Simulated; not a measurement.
# CuCoP2O7, PBE: a self-consistent calculation at fixed positions

Program: an electronic-structure code (development build), plane waves with its own PAW datasets. The cell is disordered. It was generated, and needn't be a real material.

## Input

Lengths are in Å, energies in eV and positions fractional. Keys for the starting density, mixing and convergence are left out.

```yaml
crystal:
  lattice:
    - [5.310335, -0.660094, 1.163518]
    - [0.078663, 5.19142, 0.076226]
    - [-0.536363, 0.011687, 4.454839]
  atoms:
    - { symbol: Cu, position: [0.306857, 0.098392, 0.340392] }
    - { symbol: Co, position: [0.416534, 0.63803, 0.058495] }
    - { symbol: P, position: [0.102421, 0.458779, 0.675849] }
    - { symbol: P, position: [0.791976, 0.680404, 0.40592] }
    - { symbol: O, position: [0.746312, 0.389207, 0.958321] }
    - { symbol: O, position: [0.753138, 0.132481, 0.273948] }
    - { symbol: O, position: [0.834362, 0.773105, 0.887985] }
    - { symbol: O, position: [0.119762, 0.02822, 0.852553] }
    - { symbol: O, position: [0.474911, 0.089736, 0.821034] }
    - { symbol: O, position: [0.821941, 0.108804, 0.688446] }
    - { symbol: O, position: [0.02922, 0.395856, 0.185188] }
kpoints:
  mp_grid: { grid: [4, 4, 4], shift: [0.0, 0.5, 0.0] }
magnetization:
  spin_polarized: false
scf:
  occupations: { method: fermi_dirac }
  lower_state_search: "off"
hamiltonian:
  pseudopotentials: { kind: paw }
  xc: pbe
basis:
  ecutwfc: 420
```

## Result

- Free energy: -17204.1343 eV per cell, -1564.0122 eV per atom (its zero depends on the PAW datasets)
- Energy extrapolated to zero smearing: -17203.9573 eV per cell
- Valence electrons: 88
- k-points at the start of the run: 32
- Spin: not polarised

Electrons near each atom are the smooth valence density's integral over a sphere (radii in Å: Cu 1.40, Co 1.39, P 1.39, O 0.95). The spheres may overlap, only waves up to 11 Å⁻¹ are summed, and the values aren't ionic charges.

| Atom | Electrons |
|---|---|
| Cu 1 | 17.99 |
| Co 2 | 15.99 |
| P 3 | 4.10 |
| P 4 | 3.95 |
| O 5 | 5.34 |
| O 6 | 5.29 |
| O 7 | 5.36 |
| O 8 | 5.32 |
| O 9 | 5.30 |
| O 10 | 5.29 |
| O 11 | 5.41 |

Long-wave Fourier components of the smooth valence density, as its integral over the cell times exp(-iG·r), in electrons:

| h k l | d, Å | Re | Im |
|---|---|---|---|
| 1 0 0 | 5.422 | -6.57 | -7.73 |
| 0 1 0 | 5.163 | 9.54 | -8.78 |
| 0 0 1 | 4.465 | 14.5 | -9.83 |
| 1 -1 0 | 3.951 | 0.91 | -1.17 |
| 1 0 1 | 3.623 | -19.4 | 10.7 |
| 1 1 0 | 3.558 | -2.87 | -12.3 |
| 0 1 1 | 3.421 | -19.7 | 14.1 |
| 0 1 -1 | 3.336 | -9.71 | 10.8 |
| 1 0 -1 | 3.294 | 6.62 | -4.13 |
| 1 -1 1 | 3.037 | -0.06 | 12.7 |
| 1 1 1 | 2.899 | 6.35 | 2.60 |
| 1 -1 -1 | 2.887 | 1.05 | 10.2 |
| 2 0 0 | 2.711 | -9.61 | 21.0 |
| 1 1 -1 | 2.679 | 23.5 | -9.61 |

This state isn't known to be the ground state.
